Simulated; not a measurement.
# Hg4Pd4Sb4Cd, a composed functional: a self-consistent calculation at fixed positions

Program: an electronic-structure code (development build), plane waves with its own PAW datasets. The cell is a crystal's, with a point defect. It was generated, and needn't be a real material.

## Input

Lengths are in Å, energies in eV and positions fractional. Keys for the starting density, mixing and convergence are left out.

```yaml
crystal:
  lattice:
    - [8.032402, -0.12654, -0.263819]
    - [-0.075596, 4.729107, -0.070112]
    - [-0.274691, -0.122197, 7.939981]
  atoms:
    - { symbol: Hg, position: [0.836916, 0.710796, 0.415369] }
    - { symbol: Hg, position: [0.661419, 0.206748, 0.907675] }
    - { symbol: Hg, position: [0.329939, 0.777427, 0.101389] }
    - { symbol: Hg, position: [0.143832, 0.248693, 0.583688] }
    - { symbol: Pd, position: [0.472508, 0.803829, 0.674141] }
    - { symbol: Pd, position: [0.026048, 0.231517, 0.156837] }
    - { symbol: Pd, position: [0.989518, 0.752954, 0.832279] }
    - { symbol: Pd, position: [0.484346, 0.257507, 0.287213] }
    - { symbol: Sb, position: [0.676968, 0.689089, 0.079957] }
    - { symbol: Sb, position: [0.819742, 0.19328, 0.614109] }
    - { symbol: Sb, position: [0.198553, 0.719963, 0.38254] }
    - { symbol: Sb, position: [0.299352, 0.209173, 0.870125] }
    - { symbol: Cd, position: [0.80095, 0.27973, 0.333432] }
kpoints:
  mp_grid: { grid: [3, 4, 3], shift: [0.5, 0.5, 0.0] }
magnetization:
  spin_polarized: false
scf:
  occupations: { method: fermi_dirac, width: 0.0953 }
  lower_state_search: "off"
hamiltonian:
  pseudopotentials: { kind: paw }
  xc: { exchange: { rpbe: 0.72, b88: 0.28 }, correlation: pbe }
basis:
  ecutwfc: 420
```

## Result

- Free energy: -117517.3067 eV per cell, -9039.7928 eV per atom (its zero depends on the PAW datasets)
- Energy extrapolated to zero smearing: -117517.2064 eV per cell
- Valence electrons: 232
- k-points at the start of the run: 18
- Spin: not polarised

Electrons near each atom are the smooth valence density's integral over a sphere (radii in Å: Hg 1.40, Pd 1.40, Sb 1.40, Cd 1.40). The spheres may overlap, only waves up to 11 Å⁻¹ are summed, and the values aren't ionic charges.

| Atom | Electrons |
|---|---|
| Hg 1 | 19.12 |
| Hg 2 | 18.72 |
| Hg 3 | 18.71 |
| Hg 4 | 18.78 |
| Pd 5 | 17.00 |
| Pd 6 | 17.16 |
| Pd 7 | 16.97 |
| Pd 8 | 17.12 |
| Sb 9 | 13.11 |
| Sb 10 | 13.43 |
| Sb 11 | 13.11 |
| Sb 12 | 13.10 |
| Cd 13 | 19.88 |

Long-wave Fourier components of the smooth valence density, as its integral over the cell times exp(-iG·r), in electrons:

| h k l | d, Å | Re | Im |
|---|---|---|---|
| 1 0 0 | 8.015 | 8.25 | 11.0 |
| 0 0 1 | 7.924 | -4.01 | -14.8 |
| 1 0 -1 | 5.837 | -29.7 | -5.51 |
| 1 0 1 | 5.452 | -12.9 | -7.69 |
| 0 1 0 | 4.726 | 7.00 | -17.2 |
| 1 -1 0 | 4.131 | -20.3 | 0.34 |
| 0 1 -1 | 4.117 | 10.4 | -11.0 |
| 1 1 0 | 4.013 | 7.43 | -13.8 |
| 2 0 0 | 4.008 | -14.7 | 11.6 |
| 0 1 1 | 4.003 | 1.66 | 22.4 |
| 0 0 2 | 3.962 | -8.17 | 8.82 |
| 2 0 -1 | 3.679 | -3.64 | -23.7 |
| 1 -1 -1 | 3.674 | 4.60 | -16.5 |
| 1 1 -1 | 3.671 | 14.4 | 18.4 |

This state isn't known to be the ground state.
